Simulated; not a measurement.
# Bi2I2Te2S3, r2SCAN: a self-consistent calculation at fixed positions

Program: an electronic-structure code (development build), plane waves with its own PAW datasets. The cell is a known structure type with other elements put in, at an estimated volume. It was generated, and needn't be a real material.

## Input

Lengths are in Å, energies in eV and positions fractional. Keys for the starting density, mixing and convergence are left out.

```yaml
crystal:
  lattice:
    - [2.205027, 3.819217, 0.0]
    - [-2.205027, 3.819217, 0.0]
    - [0.0, 0.0, 17.548636]
  atoms:
    - { symbol: Bi, position: [0.0, 0.0, 0.19477] }
    - { symbol: Bi, position: [0.0, 0.0, 0.80523] }
    - { symbol: I, position: [0.33333, 0.33334, 0.60123] }
    - { symbol: I, position: [0.66667, 0.66666, 0.39877] }
    - { symbol: Te, position: [0.33333, 0.33334, 0.9106] }
    - { symbol: Te, position: [0.66667, 0.66666, 0.0894] }
    - { symbol: S, position: [0.33333, 0.33334, 0.29817] }
    - { symbol: S, position: [0.66667, 0.66666, 0.70183] }
    - { symbol: S, position: [0.0, 0.0, 0.5] }
kpoints:
  mp_grid: { grid: [5, 5, 1], shift: [0.0, 0.0, 0.0] }
magnetization:
  spin_polarized: false
scf:
  occupations: { method: fermi_dirac }
  lower_state_search: "off"
hamiltonian:
  pseudopotentials: { kind: paw }
  xc: r2scan
basis:
  ecutwfc: 500
```

## Result

- Free energy: -56583.0980 eV per cell, -6287.0109 eV per atom (its zero depends on the PAW datasets)
- Energy extrapolated to zero smearing: -56583.0073 eV per cell
- Valence electrons: 114
- k-points at the start of the run: 5
- Spin: not polarised

Electrons near each atom are the smooth valence density's integral over a sphere (radii in Å: Bi 1.40, I 1.40, Te 1.40, S 1.32). The spheres may overlap, only waves up to 11 Å⁻¹ are summed, and the values aren't ionic charges.

| Atom | Electrons |
|---|---|
| Bi 1 | 12.56 |
| Bi 2 | 12.56 |
| I 3 | 14.84 |
| I 4 | 14.84 |
| Te 5 | 13.99 |
| Te 6 | 13.99 |
| S 7 | 5.05 |
| S 8 | 5.05 |
| S 9 | 4.84 |

Long-wave Fourier components of the smooth valence density, as its integral over the cell times exp(-iG·r), in electrons:

| h k l | d, Å | Re | Im |
|---|---|---|---|
| 0 0 1 | 17.549 | 0.34 | 0.00 |
| 0 0 2 | 8.774 | -2.37 | 0.00 |
| 0 0 3 | 5.849 | -11.7 | 0.00 |
| 0 0 4 | 4.387 | -25.8 | 0.00 |
| 1 1 0 | 3.819 | -3.90 | 0.00 |
| 0 1 0 | 3.819 | -3.90 | 0.00 |
| 1 0 0 | 3.819 | -3.90 | 0.00 |
| 1 1 1 | 3.732 | -12.3 | 0.00 |
| 1 1 -1 | 3.732 | 20.7 | 0.00 |
| 0 1 1 | 3.732 | 20.7 | 0.00 |
| 0 1 -1 | 3.732 | -12.3 | 0.00 |
| 1 0 1 | 3.732 | 20.7 | 0.00 |
| 1 0 -1 | 3.732 | -12.3 | 0.00 |
| 0 0 5 | 3.510 | 10.7 | 0.00 |

This state isn't known to be the ground state.
